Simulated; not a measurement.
# Sr2AgO2Cl2, Hartree-Fock: a self-consistent calculation at fixed positions

Program: an electronic-structure code (development build), plane waves with its own PAW datasets. The cell is a known structure type with other elements put in, then strained and with its atoms displaced. It was generated, and needn't be a real material.

## Input

Lengths are in Å, energies in eV and positions fractional. Keys for the starting density, mixing and convergence are left out.

```yaml
crystal:
  lattice:
    - [0.010973, 4.119587, -0.027796]
    - [4.113287, 0.010973, 0.000291]
    - [2.061558, 2.119885, -8.154641]
  atoms:
    - { symbol: Sr, position: [0.399624, 0.376161, 0.247064] }
    - { symbol: Sr, position: [0.585669, 0.570648, 0.79008] }
    - { symbol: Ag, position: [0.077759, 0.993736, 0.995642] }
    - { symbol: O, position: [0.513668, 0.97986, 0.979604] }
    - { symbol: O, position: [0.001818, 0.517165, 0.993523] }
    - { symbol: Cl, position: [0.182203, 0.163977, 0.632858] }
    - { symbol: Cl, position: [0.871903, 0.800952, 0.365474] }
kpoints:
  mp_grid: { grid: [3, 3, 1], shift: [0, 0, 0] }
magnetization:
  spin_polarized: false
scf:
  occupations: { method: fermi_dirac }
hamiltonian:
  pseudopotentials: { kind: paw }
  xc: hf
basis:
  ecutwfc: 420
```

## Result

The hybrid ran on the mesh above. Its free energy and density were then corrected to a 5×5×3 mesh, by adding the change that a PBE run showed between the two meshes.

- Free energy: -17793.0745 eV per cell, -2541.8678 eV per atom (its zero depends on the PAW datasets)
- Valence electrons: 65
- k-points at the start of the run: 5
- Spin: not polarised

Electrons near each atom are the smooth valence density's integral over a sphere (radii in Å: Sr 1.40, Ag 1.40, O 0.95, Cl 1.28). The spheres may overlap, only waves up to 11 Å⁻¹ are summed, and the values aren't ionic charges.

| Atom | Electrons |
|---|---|
| Sr 1 | 7.88 |
| Sr 2 | 7.96 |
| Ag 3 | 18.83 |
| O 4 | 5.86 |
| O 5 | 5.76 |
| Cl 6 | 6.31 |
| Cl 7 | 6.32 |

Long-wave Fourier components of the smooth valence density, as its integral over the cell times exp(-iG·r), in electrons:

| h k l | d, Å | Re | Im |
|---|---|---|---|
| 0 0 1 | 8.140 | 23.3 | 1.26 |
| 0 0 2 | 4.070 | 13.0 | 5.32 |
| 1 0 1 | 4.006 | 7.65 | -6.50 |
| 0 1 0 | 3.988 | 9.01 | 0.61 |
| 0 1 1 | 3.988 | 10.2 | 2.70 |
| 1 0 0 | 3.981 | 8.45 | -7.89 |
| 1 0 2 | 3.303 | 11.7 | -6.27 |
| 0 1 -1 | 3.278 | 10.2 | 1.41 |
| 0 1 2 | 3.278 | 11.8 | 1.78 |
| 1 0 -1 | 3.260 | 8.24 | -3.55 |
| 1 1 1 | 2.918 | 17.7 | -5.03 |
| 1 -1 0 | 2.903 | 17.0 | -8.61 |
| 1 1 2 | 2.755 | -3.43 | -5.43 |
| 1 -1 1 | 2.743 | -2.05 | -4.77 |

This state isn't known to be the ground state.
